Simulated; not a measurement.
# Mg2Si4Se4, PBE with spin-orbit coupling: a self-consistent calculation at fixed positions

Program: an electronic-structure code (development build), plane waves with its own PAW datasets. The cell is a known structure type with other elements put in, at an estimated volume. It was generated, and needn't be a real material.

## Input

Lengths are in Å, energies in eV and positions fractional. Keys for the starting density, mixing and convergence are left out.

```yaml
crystal:
  lattice:
    - [6.072967, 0.0, 0.0]
    - [3.036483, -5.322278, 0.0]
    - [2.399916, 0.0, -5.994161]
  atoms:
    - { symbol: Mg, position: [0.12712, 0.74576, 0.0] }
    - { symbol: Mg, position: [0.87288, 0.25424, 0.0] }
    - { symbol: Si, position: [0.98577, 0.5841, 0.76765] }
    - { symbol: Si, position: [0.43013, 0.5841, 0.23235] }
    - { symbol: Si, position: [0.01423, 0.4159, 0.23235] }
    - { symbol: Si, position: [0.56987, 0.4159, 0.76765] }
    - { symbol: Se, position: [0.8566, 0.0, 0.3304] }
    - { symbol: Se, position: [0.1434, 0.0, 0.6696] }
    - { symbol: Se, position: [0.65187, 0.0, 0.1345] }
    - { symbol: Se, position: [0.34813, 0.0, 0.8655] }
kpoints:
  mp_grid: { grid: [4, 4, 3], shift: [0.0, 0.5, 0.5] }
magnetization:
  noncollinear: true
  spin_orbit: true
scf:
  occupations: { method: fermi_dirac }
hamiltonian:
  pseudopotentials: { kind: paw_fr }
  xc: pbe
total_charge: -2
basis:
  ecutwfc: 420
```

## Result

- Free energy: -28238.8645 eV per cell, -2823.8865 eV per atom (its zero depends on the PAW datasets)
- Energy extrapolated to zero smearing: -28238.7817 eV per cell
- Valence electrons: 102
- k-points at the start of the run: 16
- Spin: spinor wavefunctions, with every site's spin moment under 0.01 μB

Electrons near each atom are the smooth valence density's integral over a sphere (radii in Å: Mg 1.40, Si 1.40, Se 1.40). The spheres may overlap, only waves up to 11 Å⁻¹ are summed, and the values aren't ionic charges.

| Atom | Electrons |
|---|---|
| Mg 1 | 10.11 |
| Mg 2 | 10.11 |
| Si 3 | 3.10 |
| Si 4 | 3.10 |
| Si 5 | 3.10 |
| Si 6 | 3.10 |
| Se 7 | 15.59 |
| Se 8 | 15.59 |
| Se 9 | 15.61 |
| Se 10 | 15.61 |

Long-wave Fourier components of the smooth valence density, as its integral over the cell times exp(-iG·r), in electrons:

| h k l | d, Å | Re | Im |
|---|---|---|---|
| 0 0 1 | 5.994 | 24.3 | 0.00 |
| 0 1 0 | 5.322 | 45.8 | 0.00 |
| 1 1 0 | 4.982 | 13.6 | 0.00 |
| 1 0 0 | 4.982 | 13.6 | 0.00 |
| 1 1 1 | 4.656 | 25.7 | 0.00 |
| 1 0 1 | 4.656 | 25.7 | 0.00 |
| 0 1 1 | 3.980 | 3.34 | 0.00 |
| 0 1 -1 | 3.980 | 3.34 | 0.00 |
| 1 0 -1 | 3.331 | -33.9 | 0.00 |
| 1 1 -1 | 3.331 | -33.9 | 0.00 |
| 1 0 2 | 3.048 | 7.03 | 0.00 |
| 1 1 2 | 3.048 | 7.03 | 0.00 |
| 2 1 1 | 3.019 | 13.2 | 0.00 |
| 1 2 0 | 3.003 | -10.1 | 0.00 |

This state isn't known to be the ground state.
